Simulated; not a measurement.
# Cr2Se2, r2SCAN: a self-consistent calculation at fixed positions

Program: an electronic-structure code (development build), plane waves with its own PAW datasets. The cell is a known structure type with other elements put in, at an estimated volume. It was generated, and needn't be a real material.

## Input

Lengths are in Å, energies in eV and positions fractional. Keys for the starting density, mixing and convergence are left out.

```yaml
crystal:
  lattice:
    - [5.38989972, 2.69494986, 2.69494986]
    - [2.69494986, 5.38989972, 2.69494986]
    - [2.69494986, 2.69494986, 5.38989972]
  atoms:
    - { symbol: Cr, position: [0.0, 0.0, 0.0], spin: 4.0 }
    - { symbol: Cr, position: [0.5, 0.5, 0.5], spin: 4.0 }
    - { symbol: Se, position: [0.25, 0.25, 0.25] }
    - { symbol: Se, position: [0.75, 0.75, 0.75] }
kpoints:
  mp_grid: { grid: [6, 6, 6], shift: [0.5, 0.5, 0.5] }
magnetization:
  spin_polarized: true
scf:
  occupations: { method: gaussian, width: 0.0165 }
hamiltonian:
  pseudopotentials: { kind: paw }
  xc: r2scan
basis:
  ecutwfc: 500
```

## Result

- Free energy: -17724.4238 eV per cell, -4431.1059 eV per atom (its zero depends on the PAW datasets)
- Energy extrapolated to zero smearing: -17724.4235 eV per cell
- Valence electrons: 60
- k-points at the start of the run: 28
- Spin: collinear
- Total spin moment of the cell: about 8.0 μB

Electrons near each atom are the smooth valence density's integral over a sphere (radii in Å: Cr 1.40, Se 1.40). The spheres may overlap, only waves up to 11 Å⁻¹ are summed, and the values aren't ionic charges. The spin moments are the program's own, from other spheres that don't overlap.

| Atom | Electrons | Spin moment, μB |
|---|---|---|
| Cr 1 | 13.00 | 3.73 |
| Cr 2 | 13.00 | 3.73 |
| Se 3 | 15.21 | -0.11 |
| Se 4 | 15.21 | -0.11 |

Long-wave Fourier components of the smooth valence density, as the integral over the cell of the density times exp(-iG·r), in electrons:

| h k l | d, Å | Re | Im |
|---|---|---|---|
| 0 1 1 | 3.112 | -3.16 | 0.00 |
| 1 1 0 | 3.112 | -3.16 | 0.00 |
| 2 2 2 | 3.112 | -3.15 | 0.00 |
| 1 0 1 | 3.112 | -3.16 | 0.00 |
| 1 2 1 | 2.695 | 37.7 | 0.00 |
| 2 1 1 | 2.695 | 37.7 | 0.00 |
| 1 1 2 | 2.695 | 37.7 | 0.00 |
| 3 3 2 | 1.906 | 27.5 | 0.00 |
| 1 -1 0 | 1.906 | 27.5 | 0.00 |
| 2 3 3 | 1.906 | 27.5 | 0.00 |
| 0 1 -1 | 1.906 | 27.5 | 0.00 |
| 1 0 -1 | 1.906 | 27.5 | 0.00 |
| 3 2 3 | 1.906 | 27.5 | 0.00 |
| 3 4 3 | 1.625 | -1.91 | 0.00 |

This state isn't known to be the ground state.
